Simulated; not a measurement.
# CoS3Zr2, B3LYP5: a self-consistent calculation at fixed positions

Program: an electronic-structure code (development build), plane waves with its own PAW datasets. The cell is a known structure type with other elements put in, then strained and with its atoms displaced. It was generated, and needn't be a real material.

## Input

Lengths are in Å, energies in eV and positions fractional. Keys for the starting density, mixing and convergence are left out.

```yaml
crystal:
  lattice:
    - [2.638718, 2.475865, -0.000716]
    - [2.582939, -2.416712, 0.02357]
    - [1.607781, 0.075983, -11.76003]
  atoms:
    - { symbol: Co, position: [0.69997, 0.721956, 0.512477], spin: 3.0 }
    - { symbol: S, position: [0.241049, 0.154342, 0.492058] }
    - { symbol: S, position: [0.825937, 0.853556, 0.312038] }
    - { symbol: Zr, position: [0.311154, 0.258235, 0.271597] }
    - { symbol: Zr, position: [0.1598, 0.12823, 0.719295] }
    - { symbol: S, position: [0.700856, 0.763548, 0.670805] }
kpoints:
  mp_grid: { grid: [5, 5, 2], shift: [0, 0, 0] }
magnetization:
  spin_polarized: true
scf:
  occupations: { method: fermi_dirac }
hamiltonian:
  pseudopotentials: { kind: paw }
  xc: b3lyp5
basis:
  ecutwfc: 420
```

## Result

- Free energy: -16227.4510 eV per cell, -2704.5752 eV per atom (its zero depends on the PAW datasets)
- Energy extrapolated to zero smearing: -16227.4377 eV per cell
- Valence electrons: 59
- k-points at the start of the run: 26
- Spin: collinear
- Total spin moment of the cell: about 0.0 μB

Electrons near each atom are the smooth valence density's integral over a sphere (radii in Å: Co 1.39, S 1.32, Zr 1.40). The spheres may overlap, only waves up to 11 Å⁻¹ are summed, and the values aren't ionic charges. The spin moments are the program's own, from other spheres that don't overlap.

| Atom | Electrons | Spin moment, μB |
|---|---|---|
| Co 1 | 17.22 | 1.42 |
| S 2 | 5.60 | 0.07 |
| S 3 | 5.76 | 0.01 |
| Zr 4 | 10.22 | -0.34 |
| Zr 5 | 10.19 | -0.28 |
| S 6 | 6.21 | -0.01 |

Long-wave Fourier components of the smooth valence density, as its integral over the cell times exp(-iG·r), in electrons:

| h k l | d, Å | Re | Im |
|---|---|---|---|
| 0 0 1 | 11.767 | -30.9 | 0.65 |
| 0 0 2 | 5.883 | -4.11 | -3.59 |
| 0 0 3 | 3.922 | -2.90 | 4.64 |
| 1 0 0 | 3.593 | -2.34 | 3.46 |
| 1 0 1 | 3.535 | 1.65 | -6.58 |
| 0 1 0 | 3.518 | 6.41 | 4.90 |
| 0 1 1 | 3.449 | -4.94 | -8.07 |
| 1 0 -1 | 3.346 | 5.32 | -13.3 |
| 0 1 -1 | 3.297 | 2.30 | -13.7 |
| 1 0 2 | 3.210 | -2.80 | 16.8 |
| 0 1 2 | 3.134 | -2.62 | 16.7 |
| 0 0 4 | 2.942 | 22.8 | -2.51 |
| 1 0 -2 | 2.941 | -7.18 | 15.6 |
| 0 1 -2 | 2.916 | -8.33 | 16.7 |

This state isn't known to be the ground state. A hybrid can settle in a wrong state on a partly filled d or f shell, so these values are doubtful.
